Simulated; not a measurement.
# K2Tm2S4, PBE: a self-consistent calculation at fixed positions

Program: an electronic-structure code (development build), plane waves with its own PAW datasets. The cell is strained, with displaced atoms. It was generated, and needn't be a real material.

## Input

Lengths are in Å, energies in eV and positions fractional. Keys for the starting density, mixing and convergence are left out.

```yaml
crystal:
  lattice:
    - [5.453525, 3.407687, 0.086058]
    - [-1.89076, 3.533986, 0.015699]
    - [0.100874, -2.264559, 7.42291]
  atoms:
    - { symbol: K, position: [0.031976, 0.018353, 0.990767] }
    - { symbol: K, position: [0.521644, 0.48646, 0.007511] }
    - { symbol: Tm, position: [0.256383, 0.710626, 0.481495] }
    - { symbol: Tm, position: [0.744196, 0.238047, 0.493356] }
    - { symbol: S, position: [0.100269, 0.315067, 0.711886] }
    - { symbol: S, position: [0.600552, 0.853512, 0.696223] }
    - { symbol: S, position: [0.384639, 0.130764, 0.314932] }
    - { symbol: S, position: [0.909326, 0.664101, 0.307693] }
kpoints:
  mp_grid: { grid: [3, 5, 3], shift: [0.5, 0.5, 0.5] }
magnetization:
  spin_polarized: false
scf:
  occupations: { method: fermi_dirac }
  lower_state_search: "off"
hamiltonian:
  pseudopotentials: { kind: paw }
  xc: pbe
basis:
  ecutwfc: 420
```

## Result

- Free energy: -32518.6700 eV per cell, -4064.8338 eV per atom (its zero depends on the PAW datasets)
- Energy extrapolated to zero smearing: -32518.2737 eV per cell
- Valence electrons: 88
- k-points at the start of the run: 23
- Spin: not polarised

Electrons near each atom are the smooth valence density's integral over a sphere (radii in Å: K 1.40, Tm 1.40, S 1.32). The spheres may overlap, only waves up to 11 Å⁻¹ are summed, and the values aren't ionic charges.

| Atom | Electrons |
|---|---|
| K 1 | 7.89 |
| K 2 | 7.86 |
| Tm 3 | 21.05 |
| Tm 4 | 20.94 |
| S 5 | 5.34 |
| S 6 | 5.38 |
| S 7 | 5.53 |
| S 8 | 5.46 |

Long-wave Fourier components of the smooth valence density, as its integral over the cell times exp(-iG·r), in electrons:

| h k l | d, Å | Re | Im |
|---|---|---|---|
| 0 0 1 | 7.443 | -33.6 | -2.87 |
| 1 0 0 | 6.372 | -1.13 | -1.13 |
| 1 0 -1 | 5.149 | 3.53 | -0.99 |
| 1 0 1 | 4.582 | 0.05 | 0.01 |
| 0 1 0 | 3.868 | -1.61 | -1.70 |
| 0 1 -1 | 3.856 | -0.08 | -2.09 |
| 0 0 2 | 3.721 | 34.9 | 6.77 |
| 1 1 -1 | 3.448 | -22.9 | -4.84 |
| 1 0 -2 | 3.392 | -5.43 | -1.02 |
| 1 1 0 | 3.359 | 31.8 | 2.50 |
| 1 -1 0 | 3.257 | -20.8 | 3.53 |
| 2 0 0 | 3.186 | -18.8 | -3.40 |
| 1 -1 1 | 3.167 | 31.4 | -3.15 |
| 0 1 1 | 3.123 | 4.03 | 0.37 |

This state isn't known to be the ground state.
